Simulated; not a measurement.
# La4Ni4Mg8, revPBE: a self-consistent calculation at fixed positions

Program: an electronic-structure code (development build), plane waves with its own PAW datasets. The cell is a slab in vacuum. It was generated, and needn't be a real material.

## Input

Lengths are in Å, energies in eV and positions fractional. Keys for the starting density, mixing and convergence are left out.

```yaml
crystal:
  lattice:
    - [5.596392, 0.0, 0.0]
    - [0.144259, 8.330436, 0.0]
    - [0.0, 0.0, 14.97497]
  atoms:
    - { symbol: La, position: [0.250592, 0.745171, 0.114695] }
    - { symbol: La, position: [0.548534, 0.745758, 0.380067] }
    - { symbol: La, position: [0.037366, 0.238854, 0.145654] }
    - { symbol: La, position: [0.346979, 0.250012, 0.402217] }
    - { symbol: Ni, position: [0.766805, 0.749685, 0.182124] }
    - { symbol: Ni, position: [0.052309, 0.758744, 0.447751] }
    - { symbol: Ni, position: [0.543484, 0.234489, 0.071589] }
    - { symbol: Ni, position: [0.821638, 0.240586, 0.317814] }
    - { symbol: Mg, position: [0.733787, 0.929829, 0.039252] }
    - { symbol: Mg, position: [0.05345, 0.938902, 0.297062] }
    - { symbol: Mg, position: [0.551408, 0.439244, 0.209252] }
    - { symbol: Mg, position: [0.854694, 0.442185, 0.476705] }
    - { symbol: Mg, position: [0.576935, 0.05139, 0.219368] }
    - { symbol: Mg, position: [0.852088, 0.039702, 0.476011] }
    - { symbol: Mg, position: [0.723679, 0.536516, 0.032205] }
    - { symbol: Mg, position: [0.026498, 0.550064, 0.299997] }
kpoints:
  mp_grid: { grid: [3, 2, 1], shift: [0.5, 0.0, 0.0] }
magnetization:
  spin_polarized: false
scf:
  occupations: { method: fermi_dirac }
  lower_state_search: "off"
hamiltonian:
  pseudopotentials: { kind: paw }
  xc: revpbe
basis:
  ecutwfc: 420
```

## Result

- Free energy: -63806.0660 eV per cell, -3987.8791 eV per atom (its zero depends on the PAW datasets)
- Energy extrapolated to zero smearing: -63805.8158 eV per cell
- Valence electrons: 196
- k-points at the start of the run: 4
- Spin: not polarised

Electrons near each atom are the smooth valence density's integral over a sphere (radii in Å: La 1.40, Ni 1.38, Mg 1.40). The spheres may overlap, only waves up to 11 Å⁻¹ are summed, and the values aren't ionic charges.

| Atom | Electrons |
|---|---|
| La 1 | 8.20 |
| La 2 | 8.20 |
| La 3 | 8.23 |
| La 4 | 8.18 |
| Ni 5 | 17.47 |
| Ni 6 | 17.34 |
| Ni 7 | 17.34 |
| Ni 8 | 17.50 |
| Mg 9 | 8.90 |
| Mg 10 | 8.98 |
| Mg 11 | 8.99 |
| Mg 12 | 8.83 |
| Mg 13 | 9.05 |
| Mg 14 | 8.87 |
| Mg 15 | 8.82 |
| Mg 16 | 8.94 |

Long-wave Fourier components of the smooth valence density, as the integral over the cell of the density times exp(-iG·r), in electrons:

| h k l | d, Å | Re | Im |
|---|---|---|---|
| 0 0 1 | 14.975 | -4.57 | -119 |
| 0 1 0 | 8.330 | 3.42 | 0.53 |
| 0 0 2 | 7.487 | 6.26 | -3.14 |
| 0 1 1 | 7.280 | -2.47 | -9.98 |
| 0 1 -1 | 7.280 | 0.96 | -4.90 |
| 1 0 0 | 5.596 | 13.4 | 50.6 |
| 0 1 2 | 5.569 | -0.48 | 4.13 |
| 0 1 -2 | 5.569 | -0.13 | 4.48 |
| 1 0 1 | 5.242 | -10.6 | 5.99 |
| 1 0 -1 | 5.242 | -67.6 | 18.2 |
| 0 0 3 | 4.992 | -8.77 | -35.8 |
| 1 1 0 | 4.683 | 8.65 | 23.8 |
| 1 -1 0 | 4.608 | -6.95 | -22.2 |
| 1 0 2 | 4.482 | 12.6 | 30.3 |

This state isn't known to be the ground state. Spin polarisation was switched off, and a magnetic state may lie much lower.
